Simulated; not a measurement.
# GdSbIn3Ni2, PBE: a self-consistent calculation at fixed positions

Program: an electronic-structure code (development build), plane waves with its own PAW datasets. The cell is a stack of two films. It was generated, and needn't be a real material.

## Input

Lengths are in Å, energies in eV and positions fractional. Keys for the starting density, mixing and convergence are left out.

```yaml
crystal:
  lattice:
    - [4.227722, 0.041326, -0.108796]
    - [2.149649, 4.001552, -0.013119]
    - [-0.226424, 0.0992, 9.293255]
  atoms:
    - { symbol: Gd, position: [0.225985, 0.712703, 0.291689] }
    - { symbol: Sb, position: [0.553243, 0.051799, 0.093382] }
    - { symbol: In, position: [0.467187, 0.365711, 0.689028] }
    - { symbol: In, position: [0.831896, 0.680259, 0.487656] }
    - { symbol: In, position: [0.135794, 0.039492, 0.892034] }
    - { symbol: Ni, position: [0.807644, 0.652412, 0.770513] }
    - { symbol: Ni, position: [0.117504, 0.012145, 0.629098] }
kpoints:
  mp_grid: { grid: [5, 5, 2], shift: [0.5, 0.0, 0.0] }
magnetization:
  spin_polarized: false
scf:
  occupations: { method: fermi_dirac }
  lower_state_search: "off"
hamiltonian:
  pseudopotentials: { kind: paw }
  xc: pbe
basis:
  ecutwfc: 420
```

## Result

- Free energy: -44282.0983 eV per cell, -6326.0140 eV per atom (its zero depends on the PAW datasets)
- Energy extrapolated to zero smearing: -44281.6292 eV per cell
- Valence electrons: 108
- k-points at the start of the run: 26
- Spin: not polarised

Electrons near each atom are the smooth valence density's integral over a sphere (radii in Å: Gd 1.40, Sb 1.40, In 1.40, Ni 1.38). The spheres may overlap, only waves up to 11 Å⁻¹ are summed, and the values aren't ionic charges.

| Atom | Electrons |
|---|---|
| Gd 1 | 15.95 |
| Sb 2 | 13.26 |
| In 3 | 11.72 |
| In 4 | 11.73 |
| In 5 | 11.67 |
| Ni 6 | 17.62 |
| Ni 7 | 17.69 |

Long-wave Fourier components of the smooth valence density, as its integral over the cell times exp(-iG·r), in electrons:

| h k l | d, Å | Re | Im |
|---|---|---|---|
| 0 0 1 | 9.283 | -9.60 | 23.9 |
| 0 0 2 | 4.641 | -18.8 | -11.3 |
| 0 1 0 | 3.980 | 12.6 | 19.6 |
| 1 1 0 | 3.761 | -1.53 | -3.06 |
| 1 0 0 | 3.701 | 9.88 | -5.51 |
| 0 1 1 | 3.687 | 16.8 | -11.0 |
| 0 1 -1 | 3.629 | 3.46 | -10.5 |
| 1 1 -1 | 3.529 | -25.3 | 7.29 |
| 1 0 -1 | 3.504 | -2.28 | -9.41 |
| 1 1 1 | 3.445 | 8.66 | -4.34 |
| 1 0 1 | 3.375 | -21.0 | 14.3 |
| 0 0 3 | 3.094 | 7.31 | -3.42 |
| 0 1 2 | 3.054 | -0.62 | -25.0 |
| 0 1 -2 | 2.989 | 29.0 | 4.13 |

This state isn't known to be the ground state.
